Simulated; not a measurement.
# Ge2Zn2Na4F8, PBE: a self-consistent calculation at fixed positions

Program: an electronic-structure code (development build), plane waves with its own PAW datasets. The cell is a slab in vacuum. It was generated, and needn't be a real material.

## Input

Lengths are in Å, energies in eV and positions fractional. Keys for the starting density, mixing and convergence are left out.

```yaml
crystal:
  lattice:
    - [7.952092, 0.0, 0.0]
    - [-0.163556, -7.542581, 0.0]
    - [0.0, 0.0, 12.759331]
  atoms:
    - { symbol: Ge, position: [0.329775, 0.25845, 0.240224] }
    - { symbol: Ge, position: [0.905388, 0.740909, 0.275841] }
    - { symbol: Zn, position: [0.061782, 0.982464, 0.083048] }
    - { symbol: Zn, position: [0.640874, 0.512551, 0.116722] }
    - { symbol: Na, position: [0.895881, 0.234574, 0.274118] }
    - { symbol: Na, position: [0.338156, 0.728252, 0.231442] }
    - { symbol: Na, position: [0.662409, 0.01036, 0.10909] }
    - { symbol: Na, position: [0.043167, 0.478379, 0.062016] }
    - { symbol: F, position: [0.213081, 0.204497, 0.117908] }
    - { symbol: F, position: [0.565547, 0.737572, 0.030571] }
    - { symbol: F, position: [0.660277, 0.285159, 0.056369] }
    - { symbol: F, position: [0.196694, 0.766944, 0.060503] }
    - { symbol: F, position: [0.468677, 0.035217, 0.258011] }
    - { symbol: F, position: [0.835187, 0.57404, 0.197158] }
    - { symbol: F, position: [0.474469, 0.436738, 0.230017] }
    - { symbol: F, position: [0.912428, 0.970482, 0.220171] }
kpoints:
  mp_grid: { grid: [3, 3, 1], shift: [0.5, 0.5, 0.0] }
magnetization:
  spin_polarized: false
scf:
  occupations: { method: fermi_dirac }
  lower_state_search: "off"
hamiltonian:
  pseudopotentials: { kind: paw }
  xc: pbe
basis:
  ecutwfc: 420
```

## Result

- Free energy: -27642.0984 eV per cell, -1727.6311 eV per atom (its zero depends on the PAW datasets)
- Energy extrapolated to zero smearing: -27642.0166 eV per cell
- Valence electrons: 144
- k-points at the start of the run: 5
- Spin: not polarised

Electrons near each atom are the smooth valence density's integral over a sphere (radii in Å: Ge 1.40, Zn 1.40, Na 1.40, F 0.96). The spheres may overlap, only waves up to 11 Å⁻¹ are summed, and the values aren't ionic charges.

| Atom | Electrons |
|---|---|
| Ge 1 | 13.50 |
| Ge 2 | 13.67 |
| Zn 3 | 11.22 |
| Zn 4 | 11.57 |
| Na 5 | 8.25 |
| Na 6 | 8.17 |
| Na 7 | 8.31 |
| Na 8 | 8.16 |
| F 9 | 6.72 |
| F 10 | 6.62 |
| F 11 | 6.68 |
| F 12 | 6.66 |
| F 13 | 6.65 |
| F 14 | 6.85 |
| F 15 | 6.78 |
| F 16 | 6.76 |

Long-wave Fourier components of the smooth valence density, as its integral over the cell times exp(-iG·r), in electrons:

| h k l | d, Å | Re | Im |
|---|---|---|---|
| 0 0 1 | 12.759 | 61.0 | -105 |
| 1 0 0 | 7.950 | 3.44 | 5.53 |
| 0 1 0 | 7.543 | 0.27 | 1.46 |
| 1 0 1 | 6.748 | 2.72 | -0.01 |
| 1 0 -1 | 6.748 | -3.78 | 4.84 |
| 0 1 1 | 6.493 | -3.73 | 1.65 |
| 0 1 -1 | 6.493 | 0.90 | 3.26 |
| 0 0 2 | 6.380 | -33.5 | -56.2 |
| 1 -1 0 | 5.532 | 16.5 | -17.2 |
| 1 1 0 | 5.414 | 2.67 | 2.50 |
| 1 -1 1 | 5.075 | -13.0 | -21.2 |
| 1 -1 -1 | 5.075 | 18.1 | 13.1 |
| 1 1 1 | 4.984 | 16.8 | -5.47 |
| 1 1 -1 | 4.984 | 2.48 | -10.7 |

This state isn't known to be the ground state.
